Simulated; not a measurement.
# In8N4H4, r2SCAN: a self-consistent calculation at fixed positions

Program: an electronic-structure code (development build), plane waves with its own PAW datasets. The cell is a known structure type with other elements put in, at an estimated volume. It was generated, and needn't be a real material.

## Input

Lengths are in Å, energies in eV and positions fractional. Keys for the starting density, mixing and convergence are left out.

```yaml
crystal:
  lattice:
    - [0.0, 5.112878, 5.112878]
    - [5.112878, 0.0, 5.112878]
    - [5.112878, 5.112878, 0.0]
  atoms:
    - { symbol: In, position: [0.23899, 0.23899, 0.23899] }
    - { symbol: In, position: [0.21697, 0.76101, 0.76101] }
    - { symbol: In, position: [0.23899, 0.23899, 0.78303] }
    - { symbol: In, position: [0.76101, 0.21697, 0.76101] }
    - { symbol: In, position: [0.78303, 0.23899, 0.23899] }
    - { symbol: In, position: [0.76101, 0.76101, 0.76101] }
    - { symbol: In, position: [0.23899, 0.78303, 0.23899] }
    - { symbol: In, position: [0.76101, 0.76101, 0.21697] }
    - { symbol: "N", position: [0.0, 0.0, 0.0] }
    - { symbol: "N", position: [0.5, 0.0, 0.0] }
    - { symbol: "N", position: [0.0, 0.0, 0.5] }
    - { symbol: "N", position: [0.0, 0.5, 0.0] }
    - { symbol: H, position: [0.5, 0.5, 0.5] }
    - { symbol: H, position: [0.0, 0.5, 0.5] }
    - { symbol: H, position: [0.5, 0.5, 0.0] }
    - { symbol: H, position: [0.5, 0.0, 0.5] }
kpoints:
  mp_grid: { grid: [3, 3, 3], shift: [0.0, 0.0, 0.0] }
magnetization:
  spin_polarized: false
scf:
  occupations: { method: fermi_dirac }
  lower_state_search: "off"
hamiltonian:
  pseudopotentials: { kind: paw }
  xc: r2scan
basis:
  ecutwfc: 500
```

## Result

- Free energy: -46489.1191 eV per cell, -2905.5699 eV per atom (its zero depends on the PAW datasets)
- Energy extrapolated to zero smearing: -46488.9947 eV per cell
- Valence electrons: 128
- k-points at the start of the run: 4
- Spin: not polarised

Electrons near each atom are the smooth valence density's integral over a sphere (radii in Å: In 1.40, N 1.02, H 0.66). The spheres may overlap, only waves up to 11 Å⁻¹ are summed, and the values aren't ionic charges.

| Atom | Electrons |
|---|---|
| In 1 | 11.30 |
| In 2 | 11.30 |
| In 3 | 11.30 |
| In 4 | 11.30 |
| In 5 | 11.30 |
| In 6 | 11.30 |
| In 7 | 11.30 |
| In 8 | 11.30 |
| N 9 | 4.64 |
| N 10 | 4.64 |
| N 11 | 4.64 |
| N 12 | 4.64 |
| H 13 | 0.52 |
| H 14 | 0.52 |
| H 15 | 0.52 |
| H 16 | 0.52 |

Long-wave Fourier components of the smooth valence density, as its integral over the cell times exp(-iG·r), in electrons:

| h k l | d, Å | Re | Im |
|---|---|---|---|
| 0 0 1 | 5.904 | 16.3 | 0.00 |
| 0 1 0 | 5.904 | 16.3 | 0.00 |
| 1 0 0 | 5.904 | 16.3 | 0.00 |
| 1 1 1 | 5.904 | -16.3 | 0.00 |
| 0 1 -1 | 3.615 | 1.35 | 0.00 |
| 1 0 -1 | 3.615 | 1.35 | 0.00 |
| 1 1 2 | 3.615 | -1.35 | 0.00 |
| 1 -1 0 | 3.615 | 1.35 | 0.00 |
| 1 2 1 | 3.615 | -1.35 | 0.00 |
| 2 1 1 | 3.615 | -1.35 | 0.00 |
| 0 1 2 | 3.083 | 3.52 | 0.00 |
| 0 2 1 | 3.083 | 3.52 | 0.00 |
| 1 0 2 | 3.083 | 3.52 | 0.00 |
| 1 1 -1 | 3.083 | -3.52 | 0.00 |

This state isn't known to be the ground state.
